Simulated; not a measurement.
# RbSiH4, PBE: a self-consistent calculation at fixed positions

Program: an electronic-structure code (development build), plane waves with its own PAW datasets. The cell is a known structure type with other elements put in, at an estimated volume. It was generated, and needn't be a real material.

## Input

Lengths are in Å, energies in eV and positions fractional. Keys for the starting density, mixing and convergence are left out.

```yaml
crystal:
  lattice:
    - [2.761681, 2.641498, 0.0]
    - [2.761681, -2.641498, 0.0]
    - [0.0, 0.0, -4.023033]
  atoms:
    - { symbol: Rb, position: [0.0, 0.0, 0.0] }
    - { symbol: Si, position: [0.5, 0.5, 0.5] }
    - { symbol: H, position: [0.501, 0.259, 0.673] }
    - { symbol: H, position: [0.499, 0.741, 0.673] }
    - { symbol: H, position: [0.259, 0.501, 0.327] }
    - { symbol: H, position: [0.741, 0.499, 0.327] }
kpoints:
  mp_grid: { grid: [5, 5, 5], shift: [0.5, 0.5, 0.5] }
magnetization:
  spin_polarized: false
scf:
  occupations: { method: gaussian, width: 0.015 }
  lower_state_search: "off"
hamiltonian:
  pseudopotentials: { kind: paw }
  xc: pbe
basis:
  ecutwfc: 420
```

## Result

- Free energy: -3957.5619 eV per cell, -659.5936 eV per atom (its zero depends on the PAW datasets)
- Energy extrapolated to zero smearing: -3957.5616 eV per cell
- Valence electrons: 17
- k-points at the start of the run: 27
- Spin: not polarised

Electrons near each atom are the smooth valence density's integral over a sphere (radii in Å: Rb 1.40, Si 1.40, H 0.66). The spheres may overlap, only waves up to 11 Å⁻¹ are summed, and the values aren't ionic charges.

| Atom | Electrons |
|---|---|
| Rb 1 | 7.59 |
| Si 2 | 5.68 |
| H 3 | 0.98 |
| H 4 | 0.98 |
| H 5 | 0.98 |
| H 6 | 0.98 |

Long-wave Fourier components of the smooth valence density, as its integral over the cell times exp(-iG·r), in electrons:

| h k l | d, Å | Re | Im |
|---|---|---|---|
| 0 0 1 | 4.023 | 2.09 | 0.00 |
| 0 1 0 | 3.818 | 1.73 | 0.00 |
| 1 0 0 | 3.818 | 1.73 | 0.00 |
| 0 1 1 | 2.769 | 5.35 | 1.22 |
| 0 1 -1 | 2.769 | 5.35 | -1.22 |
| 1 0 1 | 2.769 | 5.35 | -1.22 |
| 1 0 -1 | 2.769 | 5.35 | 1.22 |
| 1 1 0 | 2.762 | 4.72 | 0.00 |
| 1 -1 0 | 2.642 | 4.32 | 0.00 |
| 1 1 1 | 2.277 | 2.12 | 0.00 |
| 1 1 -1 | 2.277 | 2.12 | 0.00 |
| 1 -1 1 | 2.208 | 2.04 | 0.00 |
| 1 -1 -1 | 2.208 | 2.04 | 0.00 |
| 0 0 2 | 2.011 | 0.82 | 0.00 |

This state isn't known to be the ground state.
